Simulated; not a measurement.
# Hg8O4Cl4, PBE: a self-consistent calculation at fixed positions

Program: an electronic-structure code (development build), plane waves with its own PAW datasets. The cell is a slab in vacuum. It was generated, and needn't be a real material.

## Input

Lengths are in Å, energies in eV and positions fractional. Keys for the starting density, mixing and convergence are left out.

```yaml
crystal:
  lattice:
    - [5.801915, 0.0, 0.0]
    - [-2.506927, 6.123825, 0.0]
    - [0.0, 0.0, 21.813045]
  atoms:
    - { symbol: Hg, position: [0.462675, 0.404557, 0.128222] }
    - { symbol: Hg, position: [0.891853, 0.272662, 0.326793] }
    - { symbol: Hg, position: [0.48898, 0.796722, 0.22543] }
    - { symbol: Hg, position: [0.395607, 0.984746, 0.01766] }
    - { symbol: O, position: [0.611941, 0.926315, 0.312878] }
    - { symbol: O, position: [0.503475, 0.719948, 0.144088] }
    - { symbol: O, position: [0.156867, 0.566945, 0.344472] }
    - { symbol: O, position: [0.384434, 0.078385, 0.112539] }
    - { symbol: Cl, position: [0.327726, 0.075336, 0.393672] }
    - { symbol: Cl, position: [0.063563, 0.560908, 0.060869] }
    - { symbol: Cl, position: [0.41665, 0.409278, 0.270612] }
    - { symbol: Cl, position: [0.833117, 0.226647, 0.187773] }
    - { symbol: Hg, position: [0.137379, 0.879855, 0.288019] }
    - { symbol: Hg, position: [0.077644, 0.787071, 0.16546] }
    - { symbol: Hg, position: [0.621513, 0.631211, 0.372794] }
    - { symbol: Hg, position: [0.802293, 0.022618, 0.088515] }
kpoints:
  mp_grid: { grid: [4, 3, 1], shift: [0.0, 0.5, 0.0] }
magnetization:
  spin_polarized: false
scf:
  occupations: { method: fermi_dirac }
  lower_state_search: "off"
hamiltonian:
  pseudopotentials: { kind: paw }
  xc: pbe
basis:
  ecutwfc: 420
```

## Result

- Free energy: -117085.0298 eV per cell, -7317.8144 eV per atom (its zero depends on the PAW datasets)
- Energy extrapolated to zero smearing: -117084.9519 eV per cell
- Valence electrons: 212
- k-points at the start of the run: 7
- Spin: not polarised

Electrons near each atom are the smooth valence density's integral over a sphere (radii in Å: Hg 1.40, O 0.95, Cl 1.28). The spheres may overlap, only waves up to 11 Å⁻¹ are summed, and the values aren't ionic charges.

| Atom | Electrons |
|---|---|
| Hg 1 | 18.63 |
| Hg 2 | 18.53 |
| Hg 3 | 19.05 |
| Hg 4 | 18.50 |
| O 5 | 5.49 |
| O 6 | 5.71 |
| O 7 | 5.45 |
| O 8 | 5.55 |
| Cl 9 | 6.09 |
| Cl 10 | 6.12 |
| Cl 11 | 6.20 |
| Cl 12 | 6.19 |
| Hg 13 | 18.49 |
| Hg 14 | 18.52 |
| Hg 15 | 18.31 |
| Hg 16 | 18.47 |

Long-wave Fourier components of the smooth valence density, as its integral over the cell times exp(-iG·r), in electrons:

| h k l | d, Å | Re | Im |
|---|---|---|---|
| 0 0 1 | 21.813 | 40.8 | -154 |
| 0 0 2 | 10.906 | -41.2 | -22.4 |
| 0 0 3 | 7.271 | 23.4 | -26.1 |
| 0 1 0 | 6.124 | 27.4 | 28.7 |
| 0 1 1 | 5.896 | 52.5 | -8.95 |
| 0 1 -1 | 5.896 | 1.09 | 12.3 |
| 0 0 4 | 5.453 | -34.1 | -34.6 |
| 1 0 0 | 5.369 | -24.6 | -7.72 |
| 0 1 2 | 5.340 | 13.1 | -35.7 |
| 0 1 -2 | 5.340 | 5.80 | -4.34 |
| 1 0 1 | 5.214 | -16.5 | 0.14 |
| 1 0 -1 | 5.214 | -9.91 | -21.5 |
| 1 -1 0 | 5.109 | -14.1 | 2.55 |
| 1 -1 1 | 4.975 | -7.31 | -0.41 |

This state isn't known to be the ground state.
